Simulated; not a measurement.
# O6Rb2Na4B2, r2SCAN: a self-consistent calculation at fixed positions

Program: an electronic-structure code (development build), plane waves with its own PAW datasets. The cell is strained, with displaced atoms. It was generated, and needn't be a real material.

## Input

Lengths are in Å, energies in eV and positions fractional. Keys for the starting density, mixing and convergence are left out.

```yaml
crystal:
  lattice:
    - [6.141111, -0.024217, -0.003639]
    - [-0.022428, 5.396486, -0.012238]
    - [-0.003292, -0.011956, 5.303155]
  atoms:
    - { symbol: O, position: [0.247809, 0.96862, 0.651877] }
    - { symbol: O, position: [0.245857, 0.537345, 0.648424] }
    - { symbol: O, position: [0.751631, 0.036161, 0.347649] }
    - { symbol: O, position: [0.746309, 0.463316, 0.334766] }
    - { symbol: Rb, position: [0.748009, 0.744922, 0.885624] }
    - { symbol: Rb, position: [0.25778, 0.249706, 0.117728] }
    - { symbol: O, position: [0.251609, 0.758226, 0.038436] }
    - { symbol: O, position: [0.752971, 0.25212, 0.956805] }
    - { symbol: Na, position: [0.478205, 0.749754, 0.359938] }
    - { symbol: Na, position: [0.014577, 0.741142, 0.359809] }
    - { symbol: Na, position: [0.982059, 0.251106, 0.635939] }
    - { symbol: Na, position: [0.51986, 0.255844, 0.639046] }
    - { symbol: B, position: [0.244438, 0.748842, 0.787486] }
    - { symbol: B, position: [0.745759, 0.244313, 0.210204] }
kpoints:
  mp_grid: { grid: [3, 4, 4], shift: [0.5, 0.5, 0.5] }
magnetization:
  spin_polarized: false
scf:
  occupations: { method: fermi_dirac }
  lower_state_search: "off"
hamiltonian:
  pseudopotentials: { kind: paw }
  xc: r2scan
basis:
  ecutwfc: 500
```

## Result

- Free energy: -16248.8300 eV per cell, -1160.6307 eV per atom (its zero depends on the PAW datasets)
- Energy extrapolated to zero smearing: -16248.8300 eV per cell
- Valence electrons: 96
- k-points at the start of the run: 24
- Spin: not polarised

Electrons near each atom are the smooth valence density's integral over a sphere (radii in Å: O 0.95, Rb 1.40, Na 1.40, B 1.15). The spheres may overlap, only waves up to 11 Å⁻¹ are summed, and the values aren't ionic charges.

| Atom | Electrons |
|---|---|
| O 1 | 5.90 |
| O 2 | 5.93 |
| O 3 | 5.94 |
| O 4 | 5.94 |
| Rb 5 | 7.53 |
| Rb 6 | 7.53 |
| O 7 | 5.95 |
| O 8 | 5.94 |
| Na 9 | 8.58 |
| Na 10 | 8.58 |
| Na 11 | 8.60 |
| Na 12 | 8.57 |
| B 13 | 5.66 |
| B 14 | 5.84 |

Long-wave Fourier components of the smooth valence density, as its integral over the cell times exp(-iG·r), in electrons:

| h k l | d, Å | Re | Im |
|---|---|---|---|
| 1 0 0 | 6.141 | -0.16 | 0.08 |
| 0 1 0 | 5.396 | -0.66 | -0.17 |
| 0 0 1 | 5.303 | -11.2 | -0.43 |
| 1 -1 0 | 4.070 | -11.0 | -0.74 |
| 1 1 0 | 4.037 | 10.8 | -0.29 |
| 1 0 -1 | 4.016 | -8.44 | 0.09 |
| 1 0 1 | 4.011 | 7.56 | 0.89 |
| 0 1 -1 | 3.791 | -10.8 | 0.09 |
| 0 1 1 | 3.774 | 11.4 | 0.39 |
| 1 -1 1 | 3.233 | 1.26 | -0.66 |
| 1 -1 -1 | 3.225 | 1.45 | -1.02 |
| 1 1 -1 | 3.219 | -1.39 | -1.03 |
| 1 1 1 | 3.206 | -1.08 | -0.36 |
| 2 0 0 | 3.071 | -13.2 | 0.37 |

This state isn't known to be the ground state.
